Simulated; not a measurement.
# Pr3InN, PBE +U: a self-consistent calculation at fixed positions

Program: an electronic-structure code (development build), plane waves with its own PAW datasets. The cell is a known structure type with other elements put in, at an estimated volume. It was generated, and needn't be a real material.

## Input

Lengths are in Å, energies in eV and positions fractional. Keys for the starting density, mixing and convergence are left out.

```yaml
crystal:
  lattice:
    - [4.925754, 0.0, 0.0]
    - [0.0, 4.925754, 0.0]
    - [0.0, 0.0, 4.925754]
  atoms:
    - { symbol: Pr, position: [0.5, 0.5, 0.0] }
    - { symbol: Pr, position: [0.0, 0.5, 0.5] }
    - { symbol: Pr, position: [0.5, 0.0, 0.5] }
    - { symbol: In, position: [0.0, 0.0, 0.0] }
    - { symbol: "N", position: [0.5, 0.5, 0.5] }
kpoints:
  mp_grid: { grid: [4, 4, 4], shift: [0.5, 0.5, 0.5] }
magnetization:
  spin_polarized: false
scf:
  occupations: { method: fermi_dirac, width: 0.0996 }
hamiltonian:
  pseudopotentials: { kind: paw }
  xc: pbe
  hubbard: { projectors: atomic, sites: [{ species: Pr, l: f, u_eff: 6.45 }] }
basis:
  ecutwfc: 420
```

## Result

- Free energy: -26782.8117 eV per cell, -5356.5623 eV per atom (its zero depends on the PAW datasets)
- Energy extrapolated to zero smearing: -26782.7742 eV per cell
- Valence electrons: 57
- k-points at the start of the run: 4
- Spin: not polarised

Electrons near each atom are the smooth valence density's integral over a sphere (radii in Å: Pr 1.40, In 1.40, N 1.02). The spheres may overlap, only waves up to 11 Å⁻¹ are summed, and the values aren't ionic charges.

| Atom | Electrons |
|---|---|
| Pr 1 | 10.49 |
| Pr 2 | 10.49 |
| Pr 3 | 10.49 |
| In 4 | 11.55 |
| N 5 | 4.90 |

Eigenvalues of the Hubbard occupation matrices (for one spin):

- Pr 1 4f: 0.00 0.00 0.01 0.01 0.01 0.02 0.99
- Pr 2 4f: 0.00 0.00 0.01 0.01 0.01 0.02 0.99
- Pr 3 4f: 0.00 0.00 0.01 0.01 0.01 0.02 0.99

Long-wave Fourier components of the smooth valence density, as its integral over the cell times exp(-iG·r), in electrons:

| h k l | d, Å | Re | Im |
|---|---|---|---|
| 0 0 1 | 4.926 | -3.14 | 0.00 |
| 0 1 0 | 4.926 | -3.14 | 0.00 |
| 1 0 0 | 4.926 | -3.14 | 0.00 |
| 0 1 1 | 3.483 | 5.73 | 0.00 |
| 0 1 -1 | 3.483 | 5.73 | 0.00 |
| 1 0 1 | 3.483 | 5.73 | 0.00 |
| 1 0 -1 | 3.483 | 5.73 | 0.00 |
| 1 1 0 | 3.483 | 5.73 | 0.00 |
| 1 -1 0 | 3.483 | 5.73 | 0.00 |
| 1 1 1 | 2.844 | 19.2 | 0.00 |
| 1 1 -1 | 2.844 | 19.2 | 0.00 |
| 1 -1 1 | 2.844 | 19.2 | 0.00 |
| 1 -1 -1 | 2.844 | 19.2 | 0.00 |
| 0 0 2 | 2.463 | 21.0 | 0.00 |

This state isn't known to be the ground state.
